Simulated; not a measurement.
# TiInPd2, a composed functional: a self-consistent calculation at fixed positions

Program: an electronic-structure code (development build), plane waves with its own PAW datasets. The cell is a known structure type with other elements put in, then strained and with its atoms displaced. It was generated, and needn't be a real material.

## Input

Lengths are in Å, energies in eV and positions fractional. Keys for the starting density, mixing and convergence are left out.

```yaml
crystal:
  lattice:
    - [0.02948, 3.197469, 3.11533]
    - [3.128611, 0.063254, 3.081556]
    - [3.17985, 3.214935, 0.012015]
  atoms:
    - { symbol: Ti, position: [0.469025, 0.531621, 0.515583] }
    - { symbol: In, position: [0.898043, 0.052997, 0.064545] }
    - { symbol: Pd, position: [0.231505, 0.242671, 0.323995] }
    - { symbol: Pd, position: [0.757242, 0.644484, 0.78802] }
kpoints:
  mp_grid: { grid: [5, 5, 5], shift: [0.0, 0.5, 0.0] }
magnetization:
  spin_polarized: false
scf:
  occupations: { method: fermi_dirac }
  lower_state_search: "off"
hamiltonian:
  pseudopotentials: { kind: paw }
  xc:
    exchange: { pbe: { weight: 1.0, kappa: 0.652, mu: 0.1029 } }
    correlation: lda
basis:
  ecutwfc: 420
```

## Result

- Free energy: -21901.9038 eV per cell, -5475.4759 eV per atom (its zero depends on the PAW datasets)
- Energy extrapolated to zero smearing: -21901.8588 eV per cell
- Valence electrons: 61
- k-points at the start of the run: 63
- Spin: not polarised

Electrons near each atom are the smooth valence density's integral over a sphere (radii in Å: Ti 1.40, In 1.40, Pd 1.40). The spheres may overlap, only waves up to 11 Å⁻¹ are summed, and the values aren't ionic charges.

| Atom | Electrons |
|---|---|
| Ti 1 | 11.05 |
| In 2 | 12.27 |
| Pd 3 | 17.66 |
| Pd 4 | 17.89 |

Long-wave Fourier components of the smooth valence density, as the integral over the cell of the density times exp(-iG·r), in electrons:

| h k l | d, Å | Re | Im |
|---|---|---|---|
| 1 1 1 | 3.659 | 9.40 | 0.33 |
| 0 0 1 | 3.641 | -3.04 | -1.64 |
| 1 0 0 | 3.615 | 1.00 | 3.71 |
| 0 1 0 | 3.563 | -7.41 | -3.97 |
| 1 0 1 | 3.174 | -7.83 | 10.2 |
| 0 1 1 | 3.139 | -9.02 | -7.63 |
| 1 1 0 | 3.092 | -6.68 | -6.59 |
| 1 1 2 | 2.261 | 25.3 | -8.65 |
| 2 1 1 | 2.231 | 26.7 | 4.55 |
| 1 0 -1 | 2.211 | 23.4 | 12.5 |
| 1 -1 0 | 2.204 | 22.9 | 1.58 |
| 0 1 -1 | 2.199 | 23.3 | 10.6 |
| 1 2 1 | 2.195 | 22.4 | 1.31 |
| 2 1 2 | 1.927 | -4.96 | 2.04 |

This state isn't known to be the ground state.
